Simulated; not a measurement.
# BaGeAg2Se4, PBE: a self-consistent calculation at fixed positions

Program: an electronic-structure code (development build), plane waves with its own PAW datasets. The cell is a known structure type with other elements put in, at an estimated volume. It was generated, and needn't be a real material.

## Input

Lengths are in Å, energies in eV and positions fractional. Keys for the starting density, mixing and convergence are left out.

```yaml
crystal:
  lattice:
    - [-3.553337, 3.745102, 4.163638]
    - [3.553337, -3.745102, 4.163638]
    - [3.553337, 3.745102, -4.163638]
  atoms:
    - { symbol: Ba, position: [0.0, 0.0, 0.0] }
    - { symbol: Ge, position: [0.5, 0.5, 0.0] }
    - { symbol: Ag, position: [0.69269, 0.19269, 0.5] }
    - { symbol: Ag, position: [0.30731, 0.80731, 0.5] }
    - { symbol: Se, position: [0.52386, 0.53313, 0.40103] }
    - { symbol: Se, position: [0.1321, 0.12283, 0.59897] }
    - { symbol: Se, position: [0.47614, 0.87717, 0.00927] }
    - { symbol: Se, position: [0.8679, 0.46687, 0.99073] }
kpoints:
  mp_grid: { grid: [3, 4, 4], shift: [0.5, 0.0, 0.0] }
magnetization:
  spin_polarized: false
scf:
  occupations: { method: gaussian, width: 0.0182 }
  lower_state_search: "off"
hamiltonian:
  pseudopotentials: { kind: paw }
  xc: pbe
basis:
  ecutwfc: 420
```

## Result

- Free energy: -47307.5329 eV per cell, -5913.4416 eV per atom (its zero depends on the PAW datasets)
- Energy extrapolated to zero smearing: -47307.5329 eV per cell
- Valence electrons: 126
- k-points at the start of the run: 26
- Spin: not polarised

Electrons near each atom are the smooth valence density's integral over a sphere (radii in Å: Ba 1.40, Ge 1.40, Ag 1.40, Se 1.40). The spheres may overlap, only waves up to 11 Å⁻¹ are summed, and the values aren't ionic charges.

| Atom | Electrons |
|---|---|
| Ba 1 | 7.29 |
| Ge 2 | 12.80 |
| Ag 3 | 17.99 |
| Ag 4 | 17.99 |
| Se 5 | 15.00 |
| Se 6 | 15.00 |
| Se 7 | 15.00 |
| Se 8 | 15.00 |

Long-wave Fourier components of the smooth valence density, as its integral over the cell times exp(-iG·r), in electrons:

| h k l | d, Å | Re | Im |
|---|---|---|---|
| 0 1 -1 | 5.569 | -25.9 | 0.00 |
| 1 0 0 | 5.569 | -25.9 | 0.00 |
| 0 1 0 | 5.406 | -0.98 | 0.00 |
| 1 0 -1 | 5.406 | -0.98 | 0.00 |
| 0 0 1 | 5.155 | -9.08 | 0.00 |
| 1 -1 0 | 5.155 | -9.08 | 0.00 |
| 1 1 -1 | 4.164 | -35.0 | 0.00 |
| 1 -1 1 | 3.745 | 5.96 | 0.00 |
| 1 -1 -1 | 3.553 | 2.33 | 0.00 |
| 0 2 -1 | 3.239 | 31.4 | 34.4 |
| 1 1 0 | 3.239 | 31.4 | -34.4 |
| 1 1 -2 | 3.239 | 31.4 | -34.4 |
| 2 0 -1 | 3.239 | 31.4 | 34.4 |
| 0 1 -2 | 3.079 | 7.45 | 23.7 |

This state isn't known to be the ground state.
